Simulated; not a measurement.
# SnSr, a composed functional: a self-consistent calculation at fixed positions

Program: an electronic-structure code (development build), plane waves with its own PAW datasets. The system is an isolated atom, molecule or cluster in a periodic box.

## Input

Lengths are in Å, energies in eV and positions fractional. Keys for the starting density, mixing and convergence are left out.

```yaml
crystal:
  lattice:
    - [14.544694, 0.0, 0.0]
    - [0.0, 10.055802, 0.0]
    - [0.0, 0.0, 13.1649]
  atoms:
    - { symbol: Sn, position: [0.225558, 0.141113, 0.534957] }
    - { symbol: Sr, position: [0.428471, 0.295903, 0.664488] }
kpoints:
  mp_grid: { grid: [1, 1, 1], shift: [0.0, 0.0, 0.0] }
magnetization:
  spin_polarized: false
scf:
  occupations: { method: fermi_dirac, width: 0.1231 }
  lower_state_search: "off"
hamiltonian:
  pseudopotentials: { kind: paw }
  xc: { exchange: r2scan, correlation: pbe }
basis:
  ecutwfc: 500
```

## Result

- Free energy: -9588.0507 eV per cell, -4794.0254 eV per atom (its zero depends on the PAW datasets)
- Energy extrapolated to zero smearing: -9587.8286 eV per cell
- Valence electrons: 24
- k-points at the start of the run: 1
- Spin: not polarised

Electrons near each atom are the smooth valence density's integral over a sphere (radii in Å: Sn 1.40, Sr 1.40). The spheres may overlap, only waves up to 11 Å⁻¹ are summed, and the values aren't ionic charges.

| Atom | Electrons |
|---|---|
| Sn 1 | 11.96 |
| Sr 2 | 7.87 |

Long-wave Fourier components of the smooth valence density, as its integral over the cell times exp(-iG·r), in electrons:

| h k l | d, Å | Re | Im |
|---|---|---|---|
| 1 0 0 | 14.545 | -6.19 | -17.7 |
| 0 0 1 | 13.165 | -18.1 | 10.8 |
| 0 1 0 | 10.056 | 6.00 | -18.8 |
| 1 0 1 | 9.760 | 8.22 | 8.57 |
| 1 0 -1 | 9.760 | -4.08 | 21.1 |
| 1 1 0 | 8.271 | -10.2 | -1.37 |
| 1 -1 0 | 8.271 | 16.9 | -12.8 |
| 0 1 1 | 7.991 | 2.30 | 13.7 |
| 0 1 -1 | 7.991 | -15.8 | 14.1 |
| 2 0 0 | 7.272 | -7.09 | 2.60 |
| 1 1 1 | 7.004 | 4.28 | 1.99 |
| 1 1 -1 | 7.004 | 13.6 | 7.97 |
| 1 -1 1 | 7.004 | -6.81 | 16.3 |
| 1 -1 -1 | 7.004 | -19.8 | 2.25 |

This state isn't known to be the ground state.
